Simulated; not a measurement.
# C2OH3Cl, a composed functional: a self-consistent calculation at fixed positions

Program: an electronic-structure code (development build), plane waves with its own PAW datasets. The system is an isolated atom, molecule or cluster in a periodic box.

## Input

Lengths are in Å, energies in eV and positions fractional. Keys for the starting density, mixing and convergence are left out.

```yaml
crystal:
  lattice:
    - [11.979013, 0.0, 0.0]
    - [0.0, 11.446853, 0.0]
    - [0.0, 0.0, 12.031045]
  atoms:
    - { symbol: C, position: [0.555458816, 0.455053897, 0.44547626] }
    - { symbol: C, position: [0.514475668, 0.53252847, 0.539517576] }
    - { symbol: O, position: [0.577248831, 0.55073381, 0.62011825] }
    - { symbol: H, position: [0.585438893, 0.510586983, 0.37988175] }
    - { symbol: H, position: [0.618468202, 0.399269064, 0.4725825] }
    - { symbol: H, position: [0.48523778, 0.40401647, 0.414310567] }
    - { symbol: Cl, position: [0.381531798, 0.600730936, 0.533112938] }
kpoints:
  mp_grid: { grid: [1, 1, 1], shift: [0.0, 0.0, 0.0] }
magnetization:
  spin_polarized: false
scf:
  occupations: { method: fermi_dirac }
  lower_state_search: "off"
hamiltonian:
  pseudopotentials: { kind: paw }
  xc: { exchange: { b88: 0.19, rpbe: 0.81 }, correlation: pbesol }
basis:
  ecutwfc: 420
```

## Result

- Free energy: -2211.1947 eV per cell, -315.8850 eV per atom (its zero depends on the PAW datasets)
- Energy extrapolated to zero smearing: -2211.1947 eV per cell
- Valence electrons: 24
- k-points at the start of the run: 1
- Spin: not polarised

Electrons near each atom are the smooth valence density's integral over a sphere (radii in Å: C 1.06, O 0.95, H 0.66, Cl 1.28). The spheres may overlap, only waves up to 11 Å⁻¹ are summed, and the values aren't ionic charges.

| Atom | Electrons |
|---|---|
| C 1 | 4.71 |
| C 2 | 4.84 |
| O 3 | 5.87 |
| H 4 | 0.89 |
| H 5 | 0.94 |
| H 6 | 0.87 |
| Cl 7 | 6.32 |

Long-wave Fourier components of the smooth valence density, as its integral over the cell times exp(-iG·r), in electrons:

| h k l | d, Å | Re | Im |
|---|---|---|---|
| 0 0 1 | 12.031 | -20.6 | 3.92 |
| 1 0 0 | 11.979 | -20.1 | 0.94 |
| 0 1 0 | 11.447 | -20.9 | 4.54 |
| 1 0 1 | 8.489 | 16.9 | -3.30 |
| 1 0 -1 | 8.489 | 17.5 | 3.04 |
| 0 1 1 | 8.293 | 15.0 | -7.32 |
| 0 1 -1 | 8.293 | 20.8 | -0.39 |
| 1 1 0 | 8.276 | 19.9 | -4.89 |
| 1 -1 0 | 8.276 | 15.4 | 1.79 |
| 1 1 1 | 6.819 | -14.5 | 6.12 |
| 1 1 -1 | 6.819 | -20.3 | 0.95 |
| 1 -1 1 | 6.819 | -14.7 | 1.03 |
| 1 -1 -1 | 6.819 | -10.7 | -5.12 |
| 0 0 2 | 6.016 | 12.5 | -5.47 |

This state isn't known to be the ground state.
